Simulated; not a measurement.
# F6CoSn, r2SCAN +U: a self-consistent calculation at fixed positions

Program: an electronic-structure code (development build), plane waves with its own PAW datasets. The cell is strained, with displaced atoms. It was generated, and needn't be a real material.

## Input

Lengths are in Å, energies in eV and positions fractional. Keys for the starting density, mixing and convergence are left out.

```yaml
crystal:
  lattice:
    - [5.230166, -0.004681, 0.001595]
    - [-2.619137, 4.536138, -0.00171]
    - [0.004124, -3.023468, 4.670778]
  atoms:
    - { symbol: F, position: [0.426844, 0.24443, 0.250889] }
    - { symbol: F, position: [0.980982, 0.396402, 0.231535] }
    - { symbol: F, position: [0.835329, 0.837251, 0.245799] }
    - { symbol: F, position: [0.562883, 0.752884, 0.772903] }
    - { symbol: F, position: [0.977676, 0.547898, 0.747283] }
    - { symbol: F, position: [0.184326, 0.141833, 0.750642] }
    - { symbol: Co, position: [0.497481, 0.991573, 0.512998] }
    - { symbol: Sn, position: [0.008366, 0.013434, 0.019656] }
kpoints:
  mp_grid: { grid: [4, 5, 4], shift: [0.0, 0.5, 0.0] }
magnetization:
  spin_polarized: true
scf:
  occupations: { method: fermi_dirac }
hamiltonian:
  pseudopotentials: { kind: paw }
  xc: r2scan
  hubbard:
    projectors: all-electron-ortho-atomic
    sites: [{ species: Co, l: d, u: 3.66, j: 0.72 }]
basis:
  ecutwfc: 500
```

## Result

- Free energy: -16028.7794 eV per cell, -2003.5974 eV per atom (its zero depends on the PAW datasets)
- Energy extrapolated to zero smearing: -16028.7794 eV per cell
- Valence electrons: 73
- k-points at the start of the run: 42
- Spin: collinear
- Total spin moment of the cell: about 3.0 μB

Electrons near each atom are the smooth valence density's integral over a sphere (radii in Å: F 0.96, Co 1.39, Sn 1.40). The spheres may overlap, only waves up to 11 Å⁻¹ are summed, and the values aren't ionic charges. The spin moments are the program's own, from other spheres that don't overlap.

| Atom | Electrons | Spin moment, μB |
|---|---|---|
| F 1 | 6.74 | 0.01 |
| F 2 | 6.78 | 0.01 |
| F 3 | 6.78 | 0.01 |
| F 4 | 6.70 | 0.01 |
| F 5 | 6.70 | 0.01 |
| F 6 | 6.74 | 0.01 |
| Co 7 | 15.22 | 2.80 |
| Sn 8 | 13.07 | 0.00 |

Eigenvalues of the Hubbard occupation matrices (spin up; spin down):

- Co 7 3d: 1.00 1.00 1.00 1.00 1.00; 0.01 0.04 0.04 1.00 1.00

Long-wave Fourier components of the smooth valence density, as the integral over the cell of the density times exp(-iG·r), in electrons:

| h k l | d, Å | Re | Im |
|---|---|---|---|
| 0 0 1 | 4.670 | -2.16 | -0.08 |
| 0 1 -1 | 4.314 | 3.82 | -0.40 |
| 1 -1 0 | 4.313 | 2.26 | -0.15 |
| 1 0 0 | 4.308 | 2.87 | 0.19 |
| 1 -1 1 | 3.808 | 18.8 | -2.03 |
| 0 1 0 | 3.805 | 19.4 | -1.51 |
| 1 0 -1 | 3.802 | 16.9 | 3.28 |
| 0 1 -2 | 2.772 | 23.6 | 4.09 |
| 1 -1 -1 | 2.771 | 22.5 | 3.49 |
| 1 0 1 | 2.771 | 24.0 | -2.31 |
| 1 -2 1 | 2.619 | 7.74 | 0.28 |
| 2 -1 0 | 2.615 | 5.55 | -2.18 |
| 1 1 -1 | 2.615 | 4.07 | 1.57 |
| 1 -1 2 | 2.384 | -9.72 | 3.13 |

This state isn't known to be the ground state.
